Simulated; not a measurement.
# Ge4Ir4Ce4, PBE: a self-consistent calculation at fixed positions

Program: an electronic-structure code (development build), plane waves with its own PAW datasets. The cell is strained, with displaced atoms. It was generated, and needn't be a real material.

## Input

Lengths are in Å, energies in eV and positions fractional. Keys for the starting density, mixing and convergence are left out.

```yaml
crystal:
  lattice:
    - [7.0323, 0.042063, 0.007782]
    - [0.026017, 4.450626, -0.012729]
    - [0.008333, -0.022038, 7.648843]
  atoms:
    - { symbol: Ge, position: [0.326841, 0.252244, 0.409705] }
    - { symbol: Ge, position: [0.178775, 0.744671, 0.902211] }
    - { symbol: Ge, position: [0.815607, 0.251306, 0.085757] }
    - { symbol: Ge, position: [0.669883, 0.744933, 0.592738] }
    - { symbol: Ir, position: [0.707627, 0.249552, 0.420307] }
    - { symbol: Ir, position: [0.78403, 0.750424, 0.917853] }
    - { symbol: Ir, position: [0.203128, 0.24402, 0.083622] }
    - { symbol: Ir, position: [0.297257, 0.753033, 0.590812] }
    - { symbol: Ce, position: [0.991046, 0.241411, 0.706501] }
    - { symbol: Ce, position: [0.531751, 0.751611, 0.21489] }
    - { symbol: Ce, position: [0.486497, 0.257781, 0.804797] }
    - { symbol: Ce, position: [0.019414, 0.741425, 0.300169] }
kpoints:
  mp_grid: { grid: [3, 4, 3], shift: [0.0, 0.0, 0.5] }
magnetization:
  spin_polarized: false
scf:
  occupations: { method: fermi_dirac }
  lower_state_search: "off"
hamiltonian:
  pseudopotentials: { kind: paw }
  xc: pbe
basis:
  ecutwfc: 420
```

## Result

- Free energy: -91233.8927 eV per cell, -7602.8244 eV per atom (its zero depends on the PAW datasets)
- Energy extrapolated to zero smearing: -91233.5745 eV per cell
- Valence electrons: 172
- k-points at the start of the run: 19
- Spin: not polarised

Electrons near each atom are the smooth valence density's integral over a sphere (radii in Å: Ge 1.40, Ir 1.40, Ce 1.40). The spheres may overlap, only waves up to 11 Å⁻¹ are summed, and the values aren't ionic charges.

| Atom | Electrons |
|---|---|
| Ge 1 | 13.14 |
| Ge 2 | 13.18 |
| Ge 3 | 13.17 |
| Ge 4 | 13.20 |
| Ir 5 | 16.06 |
| Ir 6 | 16.06 |
| Ir 7 | 16.01 |
| Ir 8 | 16.09 |
| Ce 9 | 9.42 |
| Ce 10 | 9.46 |
| Ce 11 | 9.46 |
| Ce 12 | 9.42 |

Long-wave Fourier components of the smooth valence density, as its integral over the cell times exp(-iG·r), in electrons:

| h k l | d, Å | Re | Im |
|---|---|---|---|
| 0 0 1 | 7.649 | -0.02 | 1.58 |
| 1 0 0 | 7.032 | -2.15 | 0.98 |
| 1 0 1 | 5.183 | 22.9 | 0.45 |
| 1 0 -1 | 5.171 | 19.9 | 1.21 |
| 0 1 0 | 4.450 | -0.48 | -0.01 |
| 0 1 -1 | 3.856 | 23.8 | -0.82 |
| 0 1 1 | 3.837 | -23.5 | -0.95 |
| 0 0 2 | 3.824 | 20.1 | 1.42 |
| 1 1 0 | 3.781 | 0.13 | -1.52 |
| 1 -1 0 | 3.741 | 0.57 | 0.69 |
| 2 0 0 | 3.516 | -42.3 | -3.83 |
| 1 1 -1 | 3.394 | -7.85 | -1.85 |
| 1 1 1 | 3.384 | -5.87 | 2.33 |
| 1 -1 1 | 3.368 | 5.48 | -0.50 |

This state isn't known to be the ground state.
